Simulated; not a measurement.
# ScHg, PBE: a self-consistent calculation at fixed positions

Program: an electronic-structure code (development build), plane waves with its own PAW datasets. The cell is a known structure type with other elements put in, then strained and with its atoms displaced. It was generated, and needn't be a real material.

## Input

Lengths are in Å, energies in eV and positions fractional. Keys for the starting density, mixing and convergence are left out.

```yaml
crystal:
  lattice:
    - [3.659194, 0.117725, -0.030697]
    - [0.117725, 3.543718, 0.069749]
    - [-0.030697, 0.069749, 3.567652]
  atoms:
    - { symbol: Sc, position: [0.110931, 0.931032, 0.995273] }
    - { symbol: Hg, position: [0.504175, 0.570829, 0.446986] }
kpoints:
  mp_grid: { grid: [5, 5, 5], shift: [0.0, 0.0, 0.5] }
magnetization:
  spin_polarized: false
scf:
  occupations: { method: cold, width: 0.092 }
  lower_state_search: "off"
hamiltonian:
  pseudopotentials: { kind: paw }
  xc: pbe
basis:
  ecutwfc: 420
```

## Result

- Free energy: -15949.2747 eV per cell, -7974.6373 eV per atom (its zero depends on the PAW datasets)
- Energy extrapolated to zero smearing: -15949.2748 eV per cell
- Valence electrons: 31
- k-points at the start of the run: 63
- Spin: not polarised

Electrons near each atom are the smooth valence density's integral over a sphere (radii in Å: Sc 1.40, Hg 1.40). The spheres may overlap, only waves up to 11 Å⁻¹ are summed, and the values aren't ionic charges.

| Atom | Electrons |
|---|---|
| Sc 1 | 9.59 |
| Hg 2 | 18.77 |

Long-wave Fourier components of the smooth valence density, as its integral over the cell times exp(-iG·r), in electrons:

| h k l | d, Å | Re | Im |
|---|---|---|---|
| 1 0 0 | 3.653 | -8.84 | -4.36 |
| 0 0 1 | 3.565 | -6.22 | -4.45 |
| 0 1 0 | 3.536 | -6.29 | 9.14 |
| 1 1 0 | 2.629 | 15.2 | -6.44 |
| 1 0 -1 | 2.576 | 14.1 | -7.40 |
| 0 1 1 | 2.562 | 15.5 | 1.22 |
| 1 0 1 | 2.527 | 14.2 | -0.09 |
| 0 1 -1 | 2.462 | 12.0 | -5.15 |
| 1 -1 0 | 2.461 | 11.5 | -0.50 |
| 1 1 1 | 2.132 | -3.99 | 0.10 |
| 1 1 -1 | 2.099 | -1.49 | 4.69 |
| 1 -1 -1 | 2.065 | -6.28 | -4.69 |
| 1 -1 1 | 1.988 | -3.63 | -8.84 |
| 2 0 0 | 1.826 | 7.20 | -3.84 |

This state isn't known to be the ground state.
